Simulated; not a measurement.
# F6CoSn, PBE +U: a self-consistent calculation at fixed positions

Program: an electronic-structure code (development build), plane waves with its own PAW datasets. The cell is strained, with displaced atoms. It was generated, and needn't be a real material.

## Input

Lengths are in Å, energies in eV and positions fractional. Keys for the starting density, mixing and convergence are left out.

```yaml
crystal:
  lattice:
    - [5.102512, 0.027676, 0.050151]
    - [-2.527288, 4.378079, -0.100079]
    - [0.028719, -3.00513, 4.41113]
  atoms:
    - { symbol: F, position: [0.451084, 0.227363, 0.235189] }
    - { symbol: F, position: [0.043174, 0.438797, 0.234235] }
    - { symbol: F, position: [0.77872, 0.753841, 0.269217] }
    - { symbol: F, position: [0.600739, 0.761355, 0.744012] }
    - { symbol: F, position: [0.969877, 0.529464, 0.747194] }
    - { symbol: F, position: [0.212104, 0.175394, 0.74149] }
    - { symbol: Co, position: [0.519319, 0.025524, 0.510893] }
    - { symbol: Sn, position: [0.000378, 0.971393, 0.998813] }
kpoints:
  mp_grid: { grid: [4, 5, 4], shift: [0.0, 0.5, 0.5] }
magnetization:
  spin_polarized: true
scf:
  occupations: { method: fermi_dirac }
hamiltonian:
  pseudopotentials: { kind: paw }
  xc: pbe
  hubbard:
    projectors: all-electron-ortho-atomic
    sites: [{ species: Co, l: d, u_eff: 2.91 }]
basis:
  ecutwfc: 420
```

## Result

- Free energy: -15998.4178 eV per cell, -1999.8022 eV per atom (its zero depends on the PAW datasets)
- Energy extrapolated to zero smearing: -15998.4178 eV per cell
- Valence electrons: 73
- k-points at the start of the run: 40
- Spin: collinear
- Total spin moment of the cell: about 3.0 μB

Electrons near each atom are the smooth valence density's integral over a sphere (radii in Å: F 0.96, Co 1.39, Sn 1.40). The spheres may overlap, only waves up to 11 Å⁻¹ are summed, and the values aren't ionic charges. The spin moments are the program's own, from other spheres that don't overlap.

| Atom | Electrons | Spin moment, μB |
|---|---|---|
| F 1 | 6.70 | 0.03 |
| F 2 | 6.73 | 0.02 |
| F 3 | 6.64 | 0.03 |
| F 4 | 6.75 | 0.01 |
| F 5 | 6.78 | 0.03 |
| F 6 | 6.69 | 0.03 |
| Co 7 | 15.63 | 2.65 |
| Sn 8 | 13.02 | 0.00 |

Eigenvalues of the Hubbard occupation matrices (spin up; spin down):

- Co 7 3d: 1.00 1.00 1.00 1.00 1.00; 0.02 0.07 0.09 1.00 1.00

Long-wave Fourier components of the smooth valence density, as the integral over the cell of the density times exp(-iG·r), in electrons:

| h k l | d, Å | Re | Im |
|---|---|---|---|
| 0 0 1 | 4.359 | -4.19 | 1.12 |
| 0 1 -1 | 4.206 | -0.63 | -0.39 |
| 1 0 0 | 4.198 | -0.21 | 3.03 |
| 1 -1 0 | 4.118 | 1.68 | -4.05 |
| 1 -1 1 | 3.705 | 16.4 | -0.80 |
| 1 0 -1 | 3.669 | 18.8 | -3.00 |
| 0 1 0 | 3.587 | 14.8 | -0.96 |
| 0 1 -2 | 2.667 | 27.6 | 0.57 |
| 1 0 1 | 2.631 | 21.5 | -1.77 |
| 1 -1 -1 | 2.579 | 21.0 | -1.32 |
| 1 1 -1 | 2.551 | 6.37 | -0.63 |
| 2 -1 0 | 2.551 | 5.79 | 1.40 |
| 1 -2 1 | 2.526 | 4.96 | 4.03 |
| 1 -1 2 | 2.282 | -8.62 | 2.33 |

This state isn't known to be the ground state.
